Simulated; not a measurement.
# Te2Na4, PBE0: a self-consistent calculation at fixed positions

Program: an electronic-structure code (development build), plane waves with its own PAW datasets. The cell is a crystal's, with a point defect. It was generated, and needn't be a real material.

## Input

Lengths are in Å, energies in eV and positions fractional. Keys for the starting density, mixing and convergence are left out.

```yaml
crystal:
  lattice:
    - [-3.646312, 7.326076, 3.70265]
    - [3.650207, 0.015147, 3.676251]
    - [3.651185, 3.65839, 0.014169]
  atoms:
    - { symbol: Te, position: [0.101034, 0.378753, 0.282095] }
    - { symbol: Na, position: [0.637773, 0.856282, 0.219163] }
    - { symbol: Na, position: [0.368692, 0.15892, 0.752727] }
    - { symbol: Na, position: [0.878632, 0.678636, 0.684029] }
    - { symbol: Na, position: [0.99405, 0.994429, 0.000514] }
    - { symbol: Te, position: [0.483225, 0.523752, 0.997408] }
kpoints:
  mp_grid: { grid: [1, 3, 3], shift: [0, 0, 0] }
magnetization:
  spin_polarized: false
scf:
  occupations: { method: fermi_dirac, width: 0.0116 }
hamiltonian:
  pseudopotentials: { kind: paw }
  xc: pbe0
basis:
  ecutwfc: 420
```

## Result

The hybrid ran on the mesh above. Its free energy and density were then corrected to a 2×4×4 mesh, by adding the change that a PBE run showed between the two meshes.

- Free energy: -19917.5181 eV per cell, -3319.5863 eV per atom (its zero depends on the PAW datasets)
- Valence electrons: 68
- k-points at the start of the run: 5
- Spin: not polarised

Electrons near each atom are the smooth valence density's integral over a sphere (radii in Å: Te 1.40, Na 1.40). The spheres may overlap, only waves up to 11 Å⁻¹ are summed, and the values aren't ionic charges.

| Atom | Electrons |
|---|---|
| Te 1 | 14.11 |
| Na 2 | 8.21 |
| Na 3 | 8.20 |
| Na 4 | 8.22 |
| Na 5 | 8.29 |
| Te 6 | 14.14 |

Long-wave Fourier components of the smooth valence density, as its integral over the cell times exp(-iG·r), in electrons:

| h k l | d, Å | Re | Im |
|---|---|---|---|
| 1 0 0 | 8.472 | 0.48 | -4.02 |
| 0 1 0 | 4.419 | -8.26 | -0.10 |
| 0 1 1 | 4.410 | -3.19 | 7.21 |
| 1 0 1 | 4.404 | -10.8 | -5.98 |
| 1 1 1 | 4.239 | 17.6 | 4.68 |
| 2 0 0 | 4.236 | 21.6 | -1.08 |
| 0 0 1 | 4.217 | 15.5 | -4.60 |
| 1 -1 0 | 4.216 | 22.5 | 7.88 |
| 1 1 0 | 3.676 | -13.6 | 1.90 |
| 2 0 1 | 3.657 | -13.9 | -1.54 |
| 1 -1 -1 | 3.650 | -12.8 | -0.05 |
| 2 1 1 | 3.376 | 0.16 | 3.11 |
| 1 0 -1 | 3.357 | -7.91 | 3.47 |
| 2 -1 0 | 3.349 | -4.24 | 2.54 |

This state isn't known to be the ground state.
